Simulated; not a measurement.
# B4Y2Ir6, r2SCAN: a self-consistent calculation at fixed positions

Program: an electronic-structure code (development build), plane waves with its own PAW datasets. The cell is a slab in vacuum. It was generated, and needn't be a real material.

## Input

Lengths are in Å, energies in eV and positions fractional. Keys for the starting density, mixing and convergence are left out.

```yaml
crystal:
  lattice:
    - [3.128012, 0.0, 0.0]
    - [-0.06658, -5.465582, 0.0]
    - [0.0, 0.0, 17.582432]
  atoms:
    - { symbol: B, position: [0.037295, 0.1126, 0.232577] }
    - { symbol: B, position: [0.035816, 0.662284, 0.503294] }
    - { symbol: B, position: [0.061767, 0.591396, 0.131466] }
    - { symbol: B, position: [0.973288, 0.103065, 0.41435] }
    - { symbol: "Y", position: [0.085805, 0.112708, 0.069069] }
    - { symbol: "Y", position: [0.036524, 0.578524, 0.321181] }
    - { symbol: Ir, position: [0.425456, 0.51816, 0.034993] }
    - { symbol: Ir, position: [0.523825, 0.06266, 0.326769] }
    - { symbol: Ir, position: [0.454407, 0.318846, 0.197878] }
    - { symbol: Ir, position: [0.65575, 0.848598, 0.460459] }
    - { symbol: Ir, position: [0.584156, 0.780358, 0.171203] }
    - { symbol: Ir, position: [0.594972, 0.306559, 0.47229] }
kpoints:
  mp_grid: { grid: [6, 4, 1], shift: [0.5, 0.0, 0.0] }
magnetization:
  spin_polarized: false
scf:
  occupations: { method: fermi_dirac, width: 0.0111 }
  lower_state_search: "off"
hamiltonian:
  pseudopotentials: { kind: paw }
  xc: r2scan
basis:
  ecutwfc: 500
```

## Result

- Free energy: -80035.9900 eV per cell, -6669.6658 eV per atom (its zero depends on the PAW datasets)
- Energy extrapolated to zero smearing: -80035.9898 eV per cell
- Valence electrons: 136
- k-points at the start of the run: 12
- Spin: not polarised

Electrons near each atom are the smooth valence density's integral over a sphere (radii in Å: B 1.15, Y 1.40, Ir 1.40). The spheres may overlap, only waves up to 11 Å⁻¹ are summed, and the values aren't ionic charges.

| Atom | Electrons |
|---|---|
| B 1 | 3.38 |
| B 2 | 3.26 |
| B 3 | 3.41 |
| B 4 | 3.68 |
| Y 5 | 9.13 |
| Y 6 | 8.86 |
| Ir 7 | 15.98 |
| Ir 8 | 16.27 |
| Ir 9 | 16.62 |
| Ir 10 | 16.76 |
| Ir 11 | 16.40 |
| Ir 12 | 16.09 |

Long-wave Fourier components of the smooth valence density, as its integral over the cell times exp(-iG·r), in electrons:

| h k l | d, Å | Re | Im |
|---|---|---|---|
| 0 0 1 | 17.582 | -8.85 | -76.6 |
| 0 0 2 | 8.791 | 14.2 | -4.60 |
| 0 0 3 | 5.861 | -18.4 | -23.0 |
| 0 1 0 | 5.466 | -1.67 | -5.75 |
| 0 1 1 | 5.219 | -20.3 | -1.97 |
| 0 1 -1 | 5.219 | -12.4 | 5.57 |
| 0 1 2 | 4.642 | -4.51 | 14.0 |
| 0 1 -2 | 4.642 | -10.5 | -11.0 |
| 0 0 4 | 4.396 | 16.7 | 9.87 |
| 0 1 3 | 3.997 | 2.37 | -5.91 |
| 0 1 -3 | 3.997 | -4.00 | -1.82 |
| 0 0 5 | 3.517 | -3.67 | -13.6 |
| 0 1 4 | 3.425 | -15.2 | -6.49 |
| 0 1 -4 | 3.425 | -7.02 | -8.97 |

This state isn't known to be the ground state.
